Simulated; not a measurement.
# VO, PBE +U: a self-consistent calculation at fixed positions

Program: an electronic-structure code (development build), plane waves with its own PAW datasets. The cell is a known structure type with other elements put in, at an estimated volume. It was generated, and needn't be a real material.

## Input

Lengths are in Å, energies in eV and positions fractional. Keys for the starting density, mixing and convergence are left out.

```yaml
crystal:
  lattice:
    - [0.0, 2.17774584, 2.17774584]
    - [2.17774584, 0.0, 2.17774584]
    - [2.17774584, 2.17774584, 0.0]
  atoms:
    - { symbol: V, position: [0.0, 0.0, 0.0], spin: 3.0 }
    - { symbol: O, position: [0.5, 0.5, 0.5] }
kpoints:
  mp_grid: { grid: [7, 7, 7], shift: [0.0, 0.0, 0.0] }
magnetization:
  spin_polarized: true
scf:
  occupations: { method: fermi_dirac }
hamiltonian:
  pseudopotentials: { kind: paw }
  xc: pbe
  hubbard:
    projectors: all-electron-ortho-atomic
    sites: [{ species: V, l: d, u_eff: 5.91 }]
basis:
  ecutwfc: 420
```

## Result

- Free energy: -3478.2554 eV per cell, -1739.1277 eV per atom (its zero depends on the PAW datasets)
- Energy extrapolated to zero smearing: -3478.2554 eV per cell
- Valence electrons: 19
- k-points at the start of the run: 20
- Spin: collinear
- Total spin moment of the cell: about 3.0 μB

Electrons near each atom are the smooth valence density's integral over a sphere (radii in Å: V 1.40, O 0.95). The spheres may overlap, only waves up to 11 Å⁻¹ are summed, and the values aren't ionic charges. The spin moments are the program's own, from other spheres that don't overlap.

| Atom | Electrons | Spin moment, μB |
|---|---|---|
| V 1 | 12.27 | 2.32 |
| O 2 | 5.79 | 0.04 |

Eigenvalues of the Hubbard occupation matrices (spin up; spin down):

- V 1 3d: 0.12 0.12 1.00 1.00 1.00; 0.03 0.03 0.03 0.10 0.10

Long-wave Fourier components of the smooth valence density, as its integral over the cell times exp(-iG·r), in electrons:

| h k l | d, Å | Re | Im |
|---|---|---|---|
| 0 0 1 | 2.515 | 3.38 | 0.00 |
| 0 1 0 | 2.515 | 3.38 | 0.00 |
| 1 0 0 | 2.515 | 3.38 | 0.00 |
| 1 1 1 | 2.515 | 3.38 | 0.00 |
| 0 1 1 | 2.178 | 9.80 | 0.00 |
| 1 0 1 | 2.178 | 9.80 | 0.00 |
| 1 1 0 | 2.178 | 9.80 | 0.00 |
| 0 1 -1 | 1.540 | 5.93 | 0.00 |
| 1 0 -1 | 1.540 | 5.93 | 0.00 |
| 1 1 2 | 1.540 | 5.93 | 0.00 |
| 1 2 1 | 1.540 | 5.93 | 0.00 |
| 1 -1 0 | 1.540 | 5.93 | 0.00 |
| 2 1 1 | 1.540 | 5.93 | 0.00 |
| 0 1 2 | 1.313 | 1.58 | 0.00 |

This state isn't known to be the ground state.
